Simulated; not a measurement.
# S6, a composed functional: a self-consistent calculation at fixed positions

Program: an electronic-structure code (development build), plane waves with its own PAW datasets. The cell is strained, with displaced atoms. It was generated, and needn't be a real material.

## Input

Lengths are in Å, energies in eV and positions fractional. Keys for the starting density, mixing and convergence are left out.

```yaml
crystal:
  lattice:
    - [5.307671, 3.118627, 1.344435]
    - [-5.289356, 3.084803, 1.349076]
    - [-0.020135, -6.247468, 1.443962]
  atoms:
    - { symbol: S, position: [0.581435, 0.348289, 0.24686] }
    - { symbol: S, position: [0.243881, 0.581623, 0.348377] }
    - { symbol: S, position: [0.3482, 0.242403, 0.580066] }
    - { symbol: S, position: [0.418566, 0.65239, 0.754636] }
    - { symbol: S, position: [0.757198, 0.422586, 0.652148] }
    - { symbol: S, position: [0.659176, 0.761209, 0.426779] }
kpoints:
  mp_grid: { grid: [5, 5, 5], shift: [0.5, 0.5, 0.0] }
magnetization:
  spin_polarized: false
scf:
  occupations: { method: fermi_dirac }
  lower_state_search: "off"
hamiltonian:
  pseudopotentials: { kind: paw }
  xc: { exchange: { slater: 0.27, pbe: 0.73 }, correlation: lda }
basis:
  ecutwfc: 420
```

## Result

- Free energy: -5432.1847 eV per cell, -905.3641 eV per atom (its zero depends on the PAW datasets)
- Energy extrapolated to zero smearing: -5432.1847 eV per cell
- Valence electrons: 36
- k-points at the start of the run: 63
- Spin: not polarised

Electrons near each atom are the smooth valence density's integral over a sphere (radii in Å: S 1.32). The spheres may overlap, only waves up to 11 Å⁻¹ are summed, and the values aren't ionic charges.

| Atom | Electrons |
|---|---|
| S 1 | 5.56 |
| S 2 | 5.52 |
| S 3 | 5.56 |
| S 4 | 5.53 |
| S 5 | 5.56 |
| S 6 | 5.55 |

Long-wave Fourier components of the smooth valence density, as its integral over the cell times exp(-iG·r), in electrons:

| h k l | d, Å | Re | Im |
|---|---|---|---|
| 1 0 -1 | 5.386 | 3.61 | -0.03 |
| 0 1 -1 | 5.357 | 3.71 | -0.04 |
| 1 -1 0 | 5.298 | 3.49 | -0.12 |
| 0 0 1 | 3.813 | -9.96 | 0.14 |
| 1 0 0 | 3.760 | -9.45 | 0.10 |
| 0 1 0 | 3.759 | -9.50 | 0.08 |
| 1 1 -2 | 3.116 | -6.08 | -0.13 |
| 1 -1 -1 | 3.100 | -1.91 | -0.03 |
| 1 -1 1 | 3.090 | -2.03 | 0.13 |
| 2 -1 -1 | 3.081 | -6.04 | -0.13 |
| 1 1 -1 | 3.066 | -1.90 | 0.01 |
| 1 -2 1 | 3.065 | -6.07 | 0.01 |
| 1 0 -2 | 2.714 | 1.05 | 0.06 |
| 0 1 -2 | 2.707 | 9.37 | 0.09 |

This state isn't known to be the ground state.
